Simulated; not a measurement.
# Ti2Se2O2, a composed functional: a self-consistent calculation at fixed positions

Program: an electronic-structure code (development build), plane waves with its own PAW datasets. The cell is a known structure type with other elements put in, then strained and with its atoms displaced. It was generated, and needn't be a real material.

## Input

Lengths are in Å, energies in eV and positions fractional. Keys for the starting density, mixing and convergence are left out.

```yaml
crystal:
  lattice:
    - [3.648468, 0.017425, -0.010831]
    - [0.017425, 3.600981, -0.003141]
    - [-0.019366, -0.005616, 6.454297]
  atoms:
    - { symbol: Ti, position: [0.256619, 0.248307, 0.194103], spin: 1.0 }
    - { symbol: Ti, position: [0.741134, 0.746702, 0.813371], spin: 1.0 }
    - { symbol: Se, position: [0.23722, 0.257615, 0.636336] }
    - { symbol: Se, position: [0.758048, 0.756159, 0.369144] }
    - { symbol: O, position: [0.7514, 0.255909, 0.991528] }
    - { symbol: O, position: [0.242886, 0.744183, 0.999416] }
kpoints:
  mp_grid: { grid: [3, 3, 2], shift: [0, 0, 0] }
magnetization:
  spin_polarized: true
scf:
  occupations: { method: fermi_dirac }
hamiltonian:
  pseudopotentials: { kind: paw }
  xc:
    exchange: pbe
    correlation: pbe
    exx: { coeff: 0.242, omega: 0.107 }
basis:
  ecutwfc: 420
```

## Result

The hybrid ran on the mesh above. Its free energy and density were then corrected to a 5×5×3 mesh, by adding the change that a PBE run showed between the two meshes.

- Free energy: -17079.2372 eV per cell, -2846.5395 eV per atom (its zero depends on the PAW datasets)
- Valence electrons: 68
- k-points at the start of the run: 10
- Spin: collinear, with every site's spin moment under 0.01 μB

Electrons near each atom are the smooth valence density's integral over a sphere (radii in Å: Ti 1.40, Se 1.40, O 0.95). The spheres may overlap, only waves up to 11 Å⁻¹ are summed, and the values aren't ionic charges.

| Atom | Electrons |
|---|---|
| Ti 1 | 10.61 |
| Ti 2 | 10.72 |
| Se 3 | 15.09 |
| Se 4 | 15.08 |
| O 5 | 5.67 |
| O 6 | 5.67 |

Long-wave Fourier components of the smooth valence density, as its integral over the cell times exp(-iG·r), in electrons:

| h k l | d, Å | Re | Im |
|---|---|---|---|
| 0 0 1 | 6.454 | -0.50 | 0.48 |
| 1 0 0 | 3.648 | 1.05 | 0.01 |
| 0 1 0 | 3.601 | -0.56 | -0.01 |
| 0 0 2 | 3.227 | -4.10 | 1.13 |
| 1 0 -1 | 3.184 | -3.73 | -0.16 |
| 1 0 1 | 3.168 | 1.75 | 0.20 |
| 0 1 -1 | 3.147 | -3.52 | 1.00 |
| 0 1 1 | 3.142 | 2.89 | -0.92 |
| 1 1 0 | 2.575 | -23.9 | 0.40 |
| 1 -1 0 | 2.551 | 23.6 | 0.86 |
| 1 0 -2 | 2.424 | 27.3 | 1.33 |
| 1 0 2 | 2.410 | -26.2 | 0.64 |
| 0 1 -2 | 2.405 | 25.7 | 0.36 |
| 0 1 2 | 2.401 | -26.0 | 1.67 |

This state isn't known to be the ground state.
